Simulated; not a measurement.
# RbZn4Sn3, r2SCAN: a self-consistent calculation at fixed positions

Program: an electronic-structure code (development build), plane waves with its own PAW datasets. The cell is a known structure type with other elements put in, then strained and with its atoms displaced. It was generated, and needn't be a real material.

## Input

Lengths are in Å, energies in eV and positions fractional. Keys for the starting density, mixing and convergence are left out.

```yaml
crystal:
  lattice:
    - [4.35605, -0.002447, -0.006404]
    - [-0.002447, 4.343105, -0.014143]
    - [-0.015884, -0.035082, 10.728156]
  atoms:
    - { symbol: Rb, position: [0.038652, 0.964867, 0.482972] }
    - { symbol: Zn, position: [0.048567, 0.528603, 0.161892] }
    - { symbol: Zn, position: [0.517623, 0.991449, 0.161276] }
    - { symbol: Zn, position: [0.02076, 0.491818, 0.810378] }
    - { symbol: Zn, position: [0.48545, 0.994318, 0.843781] }
    - { symbol: Sn, position: [0.489282, 0.502129, 0.286213] }
    - { symbol: Sn, position: [0.508485, 0.503075, 0.708443] }
    - { symbol: Sn, position: [0.95918, 0.999451, 0.005067] }
kpoints:
  mp_grid: { grid: [4, 4, 2], shift: [0.5, 0.0, 0.5] }
magnetization:
  spin_polarized: false
scf:
  occupations: { method: fermi_dirac }
  lower_state_search: "off"
hamiltonian:
  pseudopotentials: { kind: paw }
  xc: r2scan
basis:
  ecutwfc: 500
```

## Result

- Free energy: -34695.4178 eV per cell, -4336.9272 eV per atom (its zero depends on the PAW datasets)
- Energy extrapolated to zero smearing: -34695.3649 eV per cell
- Valence electrons: 99
- k-points at the start of the run: 16
- Spin: not polarised

Electrons near each atom are the smooth valence density's integral over a sphere (radii in Å: Rb 1.40, Zn 1.40, Sn 1.40). The spheres may overlap, only waves up to 11 Å⁻¹ are summed, and the values aren't ionic charges.

| Atom | Electrons |
|---|---|
| Rb 1 | 7.47 |
| Zn 2 | 11.41 |
| Zn 3 | 11.38 |
| Zn 4 | 11.37 |
| Zn 5 | 11.25 |
| Sn 6 | 12.48 |
| Sn 7 | 12.49 |
| Sn 8 | 12.33 |

Long-wave Fourier components of the smooth valence density, as its integral over the cell times exp(-iG·r), in electrons:

| h k l | d, Å | Re | Im |
|---|---|---|---|
| 0 0 1 | 10.728 | 21.6 | -0.71 |
| 0 0 2 | 5.364 | -23.4 | -1.89 |
| 1 0 0 | 4.356 | -5.66 | -2.98 |
| 0 1 0 | 4.343 | -4.75 | 3.83 |
| 1 0 -1 | 4.040 | 8.13 | 1.60 |
| 0 1 -1 | 4.035 | 9.32 | 1.78 |
| 1 0 1 | 4.032 | 6.30 | 2.38 |
| 0 1 1 | 4.016 | 13.6 | -1.93 |
| 0 0 3 | 3.576 | -18.6 | -5.68 |
| 1 0 -2 | 3.386 | 25.1 | 4.08 |
| 0 1 -2 | 3.386 | 30.7 | -2.86 |
| 1 0 2 | 3.377 | 26.9 | 2.40 |
| 0 1 2 | 3.365 | 34.0 | 2.98 |
| 1 -1 0 | 3.077 | -5.21 | 4.13 |

This state isn't known to be the ground state.
